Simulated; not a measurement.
# Sc4Au8, a composed functional: a self-consistent calculation at fixed positions

Program: an electronic-structure code (development build), plane waves with its own PAW datasets. The cell is a known structure type with other elements put in, at an estimated volume. It was generated, and needn't be a real material.

## Input

Lengths are in Å, energies in eV and positions fractional. Keys for the starting density, mixing and convergence are left out.

```yaml
crystal:
  lattice:
    - [5.633505, 0.0, 0.0]
    - [-2.816752, 4.878758, 0.0]
    - [0.0, 0.0, 9.201426]
  atoms:
    - { symbol: Sc, position: [0.3333, 0.6667, 0.058] }
    - { symbol: Sc, position: [0.6666, 0.3333, 0.558] }
    - { symbol: Sc, position: [0.3333, 0.6667, 0.442] }
    - { symbol: Sc, position: [0.6667, 0.3334, 0.942] }
    - { symbol: Au, position: [0.833, 0.666, 0.25] }
    - { symbol: Au, position: [0.167, 0.833, 0.75] }
    - { symbol: Au, position: [0.334, 0.167, 0.25] }
    - { symbol: Au, position: [0.167, 0.334, 0.75] }
    - { symbol: Au, position: [0.833, 0.167, 0.25] }
    - { symbol: Au, position: [0.666, 0.833, 0.75] }
    - { symbol: Au, position: [0.0, 0.0, 0.0] }
    - { symbol: Au, position: [0.0, 0.0, 0.5] }
kpoints:
  mp_grid: { grid: [4, 4, 2], shift: [0.0, 0.0, 0.5] }
magnetization:
  spin_polarized: false
scf:
  occupations: { method: cold, width: 0.1869 }
  lower_state_search: "off"
hamiltonian:
  pseudopotentials: { kind: paw }
  xc: { exchange: pbe, correlation: lda }
basis:
  ecutwfc: 420
```

## Result

- Free energy: -114573.8412 eV per cell, -9547.8201 eV per atom (its zero depends on the PAW datasets)
- Energy extrapolated to zero smearing: -114573.8272 eV per cell
- Valence electrons: 196
- k-points at the start of the run: 10
- Spin: not polarised

Electrons near each atom are the smooth valence density's integral over a sphere (radii in Å: Sc 1.40, Au 1.40). The spheres may overlap, only waves up to 11 Å⁻¹ are summed, and the values aren't ionic charges.

| Atom | Electrons |
|---|---|
| Sc 1 | 9.30 |
| Sc 2 | 9.30 |
| Sc 3 | 9.30 |
| Sc 4 | 9.30 |
| Au 5 | 17.90 |
| Au 6 | 17.90 |
| Au 7 | 17.90 |
| Au 8 | 17.90 |
| Au 9 | 17.90 |
| Au 10 | 17.90 |
| Au 11 | 17.91 |
| Au 12 | 17.91 |

Long-wave Fourier components of the smooth valence density, as its integral over the cell times exp(-iG·r), in electrons:

| h k l | d, Å | Re | Im |
|---|---|---|---|
| 0 1 0 | 4.879 | 29.8 | 0.00 |
| 1 0 0 | 4.879 | 29.8 | 0.00 |
| 1 -1 0 | 4.879 | 29.8 | -0.01 |
| 0 0 2 | 4.601 | -36.6 | 0.00 |
| 0 1 1 | 4.310 | -16.1 | 0.00 |
| 0 1 -1 | 4.310 | 16.1 | 0.00 |
| 1 0 1 | 4.310 | 16.1 | 0.00 |
| 1 0 -1 | 4.310 | -16.1 | 0.00 |
| 1 -1 1 | 4.310 | -16.1 | 0.00 |
| 1 -1 -1 | 4.310 | 16.1 | 0.00 |
| 1 0 2 | 3.347 | 2.92 | 0.00 |
| 1 0 -2 | 3.347 | 2.93 | 0.00 |
| 0 1 2 | 3.347 | 2.92 | 0.00 |
| 0 1 -2 | 3.347 | 2.93 | 0.00 |

This state isn't known to be the ground state.
